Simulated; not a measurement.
# Si2Ho2Ag2, PBE: a self-consistent calculation at fixed positions

Program: an electronic-structure code (development build), plane waves with its own PAW datasets. The cell is a known structure type with other elements put in, then strained and with its atoms displaced. It was generated, and needn't be a real material.

## Input

Lengths are in Å, energies in eV and positions fractional. Keys for the starting density, mixing and convergence are left out.

```yaml
crystal:
  lattice:
    - [4.420223, -0.003724, -0.000884]
    - [-2.213337, 3.824764, 0.002778]
    - [-0.001533, 0.00468, 7.65086]
  atoms:
    - { symbol: Si, position: [0.302839, 0.630399, 0.749101] }
    - { symbol: Si, position: [0.717218, 0.2774, 0.280879] }
    - { symbol: Ho, position: [0.05243, 0.027884, 0.989492] }
    - { symbol: Ho, position: [0.985192, 0.993736, 0.468762] }
    - { symbol: Ag, position: [0.359857, 0.665204, 0.254111] }
    - { symbol: Ag, position: [0.620821, 0.224965, 0.743143] }
kpoints:
  mp_grid: { grid: [5, 5, 3], shift: [0.0, 0.0, 0.0] }
magnetization:
  spin_polarized: false
scf:
  occupations: { method: fermi_dirac }
  lower_state_search: "off"
hamiltonian:
  pseudopotentials: { kind: paw }
  xc: pbe
basis:
  ecutwfc: 420
```

## Result

- Free energy: -39088.2853 eV per cell, -6514.7142 eV per atom (its zero depends on the PAW datasets)
- Energy extrapolated to zero smearing: -39087.5899 eV per cell
- Valence electrons: 88
- k-points at the start of the run: 38
- Spin: not polarised

Electrons near each atom are the smooth valence density's integral over a sphere (radii in Å: Si 1.40, Ho 1.40, Ag 1.40). The spheres may overlap, only waves up to 11 Å⁻¹ are summed, and the values aren't ionic charges.

| Atom | Electrons |
|---|---|
| Si 1 | 3.38 |
| Si 2 | 3.50 |
| Ho 3 | 18.89 |
| Ho 4 | 19.01 |
| Ag 5 | 18.32 |
| Ag 6 | 18.30 |

Long-wave Fourier components of the smooth valence density, as the integral over the cell of the density times exp(-iG·r), in electrons:

| h k l | d, Å | Re | Im |
|---|---|---|---|
| 0 0 1 | 7.651 | -1.58 | -2.44 |
| 1 -1 0 | 3.829 | 11.8 | 4.33 |
| 0 0 2 | 3.825 | -2.77 | 8.33 |
| 1 0 0 | 3.824 | 9.46 | -4.75 |
| 0 1 0 | 3.823 | 24.3 | -4.50 |
| 1 -1 -1 | 3.426 | -18.8 | 4.54 |
| 1 -1 1 | 3.423 | 20.7 | -10.4 |
| 0 1 1 | 3.421 | 23.3 | 3.89 |
| 1 0 1 | 3.421 | -16.3 | -9.92 |
| 1 0 -1 | 3.420 | 16.7 | -3.19 |
| 0 1 -1 | 3.418 | -22.9 | -8.96 |
| 1 -1 -2 | 2.708 | 39.1 | -12.3 |
| 0 1 2 | 2.706 | 27.5 | 5.82 |
| 1 -1 2 | 2.705 | 36.9 | 1.15 |

This state isn't known to be the ground state. Spin polarisation was switched off, and a magnetic state may lie much lower.
